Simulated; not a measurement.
# O10Sr2CsTa3, a composed functional: a self-consistent calculation at fixed positions

Program: an electronic-structure code (development build), plane waves with its own PAW datasets. The cell is strained, with displaced atoms. It was generated, and needn't be a real material.

## Input

Lengths are in Å, energies in eV and positions fractional. Keys for the starting density, mixing and convergence are left out.

```yaml
crystal:
  lattice:
    - [3.98435372, 0.00312739, -0.04315221]
    - [0.00312739, 4.05287126, -0.01526337]
    - [-0.17194367, -0.06081821, 15.9205043]
  atoms:
    - { symbol: O, position: [0.00703218, 0.5042256, 0.25462011] }
    - { symbol: O, position: [0.49783041, 0.99505093, 0.25864019] }
    - { symbol: O, position: [0.00163954, 0.50100585, 0.74427556] }
    - { symbol: O, position: [0.50241297, 0.99340135, 0.74325281] }
    - { symbol: Sr, position: [0.50269421, 0.49108064, 0.14260646] }
    - { symbol: Sr, position: [0.49876482, 0.51095643, 0.8561244] }
    - { symbol: O, position: [0.99872956, 0.00509598, 0.39640265] }
    - { symbol: O, position: [0.99668984, 0.00017149, 0.60214506] }
    - { symbol: Cs, position: [0.493575, 0.50226292, 0.49909325] }
    - { symbol: Ta, position: [0.01099227, 0.99923286, 0.2855662] }
    - { symbol: Ta, position: [0.99446548, 0.00905645, 0.71729879] }
    - { symbol: O, position: [0.99129794, 0.9983192, 0.12834545] }
    - { symbol: O, position: [0.00843588, 0.00155623, 0.87020153] }
    - { symbol: O, position: [0.99906584, 0.50721544, 0.99833324] }
    - { symbol: O, position: [0.5001587, 0.99467896, 0.99926533] }
    - { symbol: Ta, position: [0.00433424, 0.99881756, 0.00164453] }
kpoints:
  mp_grid: { grid: [5, 5, 2], shift: [0.0, 0.5, 0.0] }
magnetization:
  spin_polarized: false
scf:
  occupations: { method: gaussian, width: 0.0136 }
  lower_state_search: "off"
hamiltonian:
  pseudopotentials: { kind: paw }
  xc: { exchange: { b88: 0.74, pbe: 0.26 }, correlation: lyp }
basis:
  ecutwfc: 420
```

## Result

- Free energy: -48344.3137 eV per cell, -3021.5196 eV per atom (its zero depends on the PAW datasets)
- Energy extrapolated to zero smearing: -48344.3137 eV per cell
- Valence electrons: 128
- k-points at the start of the run: 26
- Spin: not polarised

Electrons near each atom are the smooth valence density's integral over a sphere (radii in Å: O 0.95, Sr 1.40, Cs 1.40, Ta 1.40). The spheres may overlap, only waves up to 11 Å⁻¹ are summed, and the values aren't ionic charges.

| Atom | Electrons |
|---|---|
| O 1 | 5.73 |
| O 2 | 5.76 |
| O 3 | 5.74 |
| O 4 | 5.76 |
| Sr 5 | 8.00 |
| Sr 6 | 8.00 |
| O 7 | 5.74 |
| O 8 | 5.68 |
| Cs 9 | 6.68 |
| Ta 10 | 11.78 |
| Ta 11 | 11.62 |
| O 12 | 5.69 |
| O 13 | 5.67 |
| O 14 | 5.77 |
| O 15 | 5.80 |
| Ta 16 | 11.64 |

Long-wave Fourier components of the smooth valence density, as the integral over the cell of the density times exp(-iG·r), in electrons:

| h k l | d, Å | Re | Im |
|---|---|---|---|
| 0 0 1 | 15.917 | 20.2 | 0.02 |
| 0 0 2 | 7.959 | -14.8 | 0.45 |
| 0 0 3 | 5.306 | 11.6 | -0.66 |
| 0 1 0 | 4.053 | 29.1 | 0.58 |
| 1 0 0 | 3.984 | 28.9 | -0.73 |
| 0 0 4 | 3.979 | 24.4 | -0.96 |
| 0 1 -1 | 3.935 | 0.57 | 0.75 |
| 0 1 1 | 3.920 | 0.44 | 0.57 |
| 1 0 -1 | 3.884 | 1.46 | 0.00 |
| 1 0 1 | 3.845 | 0.10 | -0.02 |
| 0 1 -2 | 3.623 | -4.83 | 0.07 |
| 0 1 2 | 3.600 | -6.05 | 0.51 |
| 1 0 -2 | 3.594 | -6.55 | 0.25 |
| 1 0 2 | 3.532 | -4.25 | 0.14 |

This state isn't known to be the ground state.
